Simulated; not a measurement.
# Ir4Er2, r2SCAN: a self-consistent calculation at fixed positions

Program: an electronic-structure code (development build), plane waves with its own PAW datasets. The cell matches entry 1524078 of the Crystallography Open Database, at 0.996 times its volume per atom.

## Input

Lengths are in Å, energies in eV and positions fractional. Keys for the starting density, mixing and convergence are left out.

```yaml
crystal:
  lattice:
    - [0.0, 3.739553, 3.739553]
    - [3.739553, 0.0, 3.739553]
    - [3.739553, 3.739553, 0.0]
  atoms:
    - { symbol: Ir, position: [0.625, 0.625, 0.625] }
    - { symbol: Ir, position: [0.125, 0.625, 0.625] }
    - { symbol: Ir, position: [0.625, 0.625, 0.125] }
    - { symbol: Ir, position: [0.625, 0.125, 0.625] }
    - { symbol: Er, position: [0.0, 0.0, 0.0] }
    - { symbol: Er, position: [0.25, 0.25, 0.25] }
kpoints:
  mp_grid: { grid: [4, 4, 4], shift: [0.0, 0.0, 0.0] }
magnetization:
  spin_polarized: false
scf:
  occupations: { method: methfessel_paxton, width: 0.0474 }
hamiltonian:
  pseudopotentials: { kind: paw }
  xc: r2scan
basis:
  ecutwfc: 500
```

## Result

- Free energy: -71992.3580 eV per cell, -11998.7263 eV per atom (its zero depends on the PAW datasets)
- Energy extrapolated to zero smearing: -71992.3588 eV per cell
- Valence electrons: 112
- k-points at the start of the run: 36 (the crystal's symmetry wasn't imposed)
- Spin: not polarised

Electrons near each atom are the smooth valence density's integral over a sphere (radii in Å: Ir 1.40, Er 1.40). The spheres may overlap, only waves up to 11 Å⁻¹ are summed, and the values aren't ionic charges.

| Atom | Electrons |
|---|---|
| Ir 1 | 16.23 |
| Ir 2 | 16.23 |
| Ir 3 | 16.23 |
| Ir 4 | 16.23 |
| Er 5 | 20.08 |
| Er 6 | 20.08 |

Long-wave Fourier components of the smooth valence density, as its integral over the cell times exp(-iG·r), in electrons:

| h k l | d, Å | Re | Im |
|---|---|---|---|
| 0 0 1 | 4.318 | -0.85 | 0.85 |
| 0 1 0 | 4.318 | -0.85 | 0.85 |
| 1 0 0 | 4.318 | -0.85 | 0.85 |
| 1 1 1 | 4.318 | -0.85 | -0.85 |
| 0 1 -1 | 2.644 | 26.4 | 0.00 |
| 1 0 -1 | 2.644 | 26.4 | 0.00 |
| 1 1 2 | 2.644 | 26.4 | 0.00 |
| 1 2 1 | 2.644 | 26.4 | 0.00 |
| 1 -1 0 | 2.644 | 26.4 | 0.00 |
| 2 1 1 | 2.644 | 26.4 | 0.00 |
| 0 1 2 | 2.255 | 21.5 | 21.5 |
| 0 2 1 | 2.255 | 21.5 | 21.5 |
| 1 0 2 | 2.255 | 21.5 | 21.5 |
| 1 1 -1 | 2.255 | 21.5 | -21.5 |

This state isn't known to be the ground state.
